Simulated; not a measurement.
# AlLiGe, a composed functional: a self-consistent calculation at fixed positions

Program: an electronic-structure code (development build), plane waves with its own PAW datasets. The cell is a crystal's, with a point defect. It was generated, and needn't be a real material.

## Input

Lengths are in Å, energies in eV and positions fractional. Keys for the starting density, mixing and convergence are left out.

```yaml
crystal:
  lattice:
    - [-0.016756, 2.982224, 3.09113]
    - [3.055284, 0.012067, 3.062306]
    - [3.054979, 2.953096, 0.012371]
  atoms:
    - { symbol: Al, position: [0.499526, 0.543243, 0.451761] }
    - { symbol: Li, position: [0.754488, 0.731445, 0.801411] }
    - { symbol: Ge, position: [0.264999, 0.303576, 0.179613] }
kpoints:
  mp_grid: { grid: [5, 5, 5], shift: [0.0, 0.0, 0.0] }
magnetization:
  spin_polarized: false
scf:
  occupations: { method: tetrahedron }
  lower_state_search: "off"
hamiltonian:
  pseudopotentials: { kind: paw }
  xc: { exchange: rpw86, correlation: vwn5 }
basis:
  ecutwfc: 420
```

## Result

- Free energy: -5133.1711 eV per cell, -1711.0570 eV per atom (its zero depends on the PAW datasets)
- Valence electrons: 20
- k-points at the start of the run: 63
- Spin: not polarised

Electrons near each atom are the smooth valence density's integral over a sphere (radii in Å: Al 1.40, Li 1.40, Ge 1.40). The spheres may overlap, only waves up to 11 Å⁻¹ are summed, and the values aren't ionic charges.

| Atom | Electrons |
|---|---|
| Al 1 | 2.24 |
| Li 2 | 2.80 |
| Ge 3 | 13.08 |

Long-wave Fourier components of the smooth valence density, as the integral over the cell of the density times exp(-iG·r), in electrons:

| h k l | d, Å | Re | Im |
|---|---|---|---|
| 1 0 0 | 3.528 | -1.89 | -8.62 |
| 1 1 1 | 3.503 | -1.54 | 8.66 |
| 0 1 0 | 3.484 | -4.64 | -7.77 |
| 0 0 1 | 3.483 | 4.39 | -8.01 |
| 1 1 0 | 3.070 | -10.3 | 3.76 |
| 0 1 1 | 3.063 | -11.0 | -0.61 |
| 1 0 1 | 2.961 | -10.3 | -2.45 |
| 1 0 -1 | 2.174 | 8.07 | -3.48 |
| 1 2 1 | 2.163 | 8.85 | -2.64 |
| 2 1 1 | 2.146 | 9.11 | -1.03 |
| 1 -1 0 | 2.135 | 8.92 | 1.60 |
| 1 1 2 | 2.123 | 8.03 | 2.48 |
| 0 1 -1 | 2.117 | 6.70 | -4.61 |
| 2 1 0 | 1.856 | 3.67 | 4.36 |

This state isn't known to be the ground state.
